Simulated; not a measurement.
# O3Sn2K2, revPBE: a self-consistent calculation at fixed positions

Program: an electronic-structure code (development build), plane waves with its own PAW datasets. The cell is strained, with displaced atoms. It was generated, and needn't be a real material.

## Input

Lengths are in Å, energies in eV and positions fractional. Keys for the starting density, mixing and convergence are left out.

```yaml
crystal:
  lattice:
    - [3.039359, 1.675393, 4.716089]
    - [-3.067947, 1.698724, 4.725587]
    - [0.005911, -3.543701, 4.782353]
  atoms:
    - { symbol: O, position: [0.008658, 0.009752, 0.488666] }
    - { symbol: O, position: [0.488459, 0.996105, 0.000666] }
    - { symbol: O, position: [0.001504, 0.491944, 0.005691] }
    - { symbol: Sn, position: [0.240606, 0.245295, 0.253528] }
    - { symbol: Sn, position: [0.77297, 0.761842, 0.737596] }
    - { symbol: K, position: [0.008832, 0.010461, 0.990278] }
    - { symbol: K, position: [0.492253, 0.492573, 0.498004] }
kpoints:
  mp_grid: { grid: [4, 4, 4], shift: [0.5, 0.5, 0.0] }
magnetization:
  spin_polarized: false
scf:
  occupations: { method: gaussian, width: 0.0225 }
  lower_state_search: "off"
hamiltonian:
  pseudopotentials: { kind: paw }
  xc: revpbe
basis:
  ecutwfc: 420
```

## Result

- Free energy: -16850.7125 eV per cell, -2407.2446 eV per atom (its zero depends on the PAW datasets)
- Energy extrapolated to zero smearing: -16850.7125 eV per cell
- Valence electrons: 64
- k-points at the start of the run: 32
- Spin: not polarised

Electrons near each atom are the smooth valence density's integral over a sphere (radii in Å: O 0.95, Sn 1.40, K 1.40). The spheres may overlap, only waves up to 11 Å⁻¹ are summed, and the values aren't ionic charges.

| Atom | Electrons |
|---|---|
| O 1 | 5.75 |
| O 2 | 5.63 |
| O 3 | 5.65 |
| Sn 4 | 12.49 |
| Sn 5 | 12.36 |
| K 6 | 7.85 |
| K 7 | 7.84 |

Long-wave Fourier components of the smooth valence density, as its integral over the cell times exp(-iG·r), in electrons:

| h k l | d, Å | Re | Im |
|---|---|---|---|
| 0 0 1 | 4.946 | 4.47 | -0.33 |
| 0 1 0 | 4.945 | 6.61 | -1.30 |
| 1 0 0 | 4.907 | 7.68 | -1.57 |
| 1 1 1 | 4.740 | -18.5 | -1.38 |
| 1 0 1 | 4.264 | -12.9 | 0.05 |
| 0 1 1 | 4.257 | -12.9 | 0.22 |
| 1 1 0 | 4.166 | -12.7 | -0.20 |
| 1 -1 0 | 3.054 | 22.2 | -0.20 |
| 0 1 -1 | 3.038 | 22.0 | -0.97 |
| 1 0 -1 | 3.018 | 21.8 | -1.24 |
| 1 1 2 | 2.973 | 21.4 | 0.30 |
| 1 2 1 | 2.939 | 21.0 | -0.60 |
| 2 1 1 | 2.925 | 20.7 | 0.15 |
| 1 -1 1 | 2.606 | -12.4 | 0.15 |

This state isn't known to be the ground state.
